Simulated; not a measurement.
# KNF3, PBE: a self-consistent calculation at fixed positions

Program: an electronic-structure code (development build), plane waves with its own PAW datasets. The cell is a known structure type with other elements put in, at an estimated volume. It was generated, and needn't be a real material.

## Input

Lengths are in Å, energies in eV and positions fractional. Keys for the starting density, mixing and convergence are left out.

```yaml
crystal:
  lattice:
    - [2.931327, 1.692408, 3.212605]
    - [-2.931327, 1.692408, 3.212605]
    - [0.0, -3.384804, 3.212605]
  atoms:
    - { symbol: K, position: [0.5, 0.5, 0.5] }
    - { symbol: "N", position: [0.0617, 0.0616, 0.0617] }
    - { symbol: F, position: [0.9313, 0.9314, 0.3256] }
    - { symbol: F, position: [0.3256, 0.9313, 0.9314] }
    - { symbol: F, position: [0.9314, 0.3256, 0.9313] }
kpoints:
  mp_grid: { grid: [4, 4, 4], shift: [0.5, 0.5, 0.5] }
magnetization:
  spin_polarized: false
scf:
  occupations: { method: fermi_dirac }
  lower_state_search: "off"
hamiltonian:
  pseudopotentials: { kind: paw }
  xc: pbe
basis:
  ecutwfc: 420
```

## Result

- Free energy: -4337.8242 eV per cell, -867.5648 eV per atom (its zero depends on the PAW datasets)
- Energy extrapolated to zero smearing: -4337.7855 eV per cell
- Valence electrons: 35
- k-points at the start of the run: 32
- Spin: not polarised

Electrons near each atom are the smooth valence density's integral over a sphere (radii in Å: K 1.40, N 1.02, F 0.96). The spheres may overlap, only waves up to 11 Å⁻¹ are summed, and the values aren't ionic charges.

| Atom | Electrons |
|---|---|
| K 1 | 7.78 |
| N 2 | 6.21 |
| F 3 | 6.88 |
| F 4 | 6.88 |
| F 5 | 6.88 |

Long-wave Fourier components of the smooth valence density, as its integral over the cell times exp(-iG·r), in electrons:

| h k l | d, Å | Re | Im |
|---|---|---|---|
| 0 1 0 | 4.492 | 5.64 | -1.79 |
| 1 0 0 | 4.492 | 5.64 | -1.79 |
| 0 0 1 | 4.492 | 5.64 | -1.79 |
| 1 1 0 | 3.495 | 11.4 | -9.53 |
| 0 1 1 | 3.495 | 11.4 | -9.53 |
| 1 0 1 | 3.495 | 11.4 | -9.53 |
| 1 1 1 | 3.213 | 2.14 | -18.2 |
| 0 1 -1 | 2.931 | 5.01 | 0.01 |
| 1 0 -1 | 2.931 | 5.01 | -0.01 |
| 1 -1 0 | 2.931 | 5.01 | 0.00 |
| 1 1 -1 | 2.455 | -10.6 | -8.42 |
| 1 -1 1 | 2.455 | -10.6 | -8.43 |
| 1 -1 -1 | 2.455 | -10.6 | 8.42 |
| 0 2 0 | 2.246 | 8.45 | 8.70 |

This state isn't known to be the ground state.
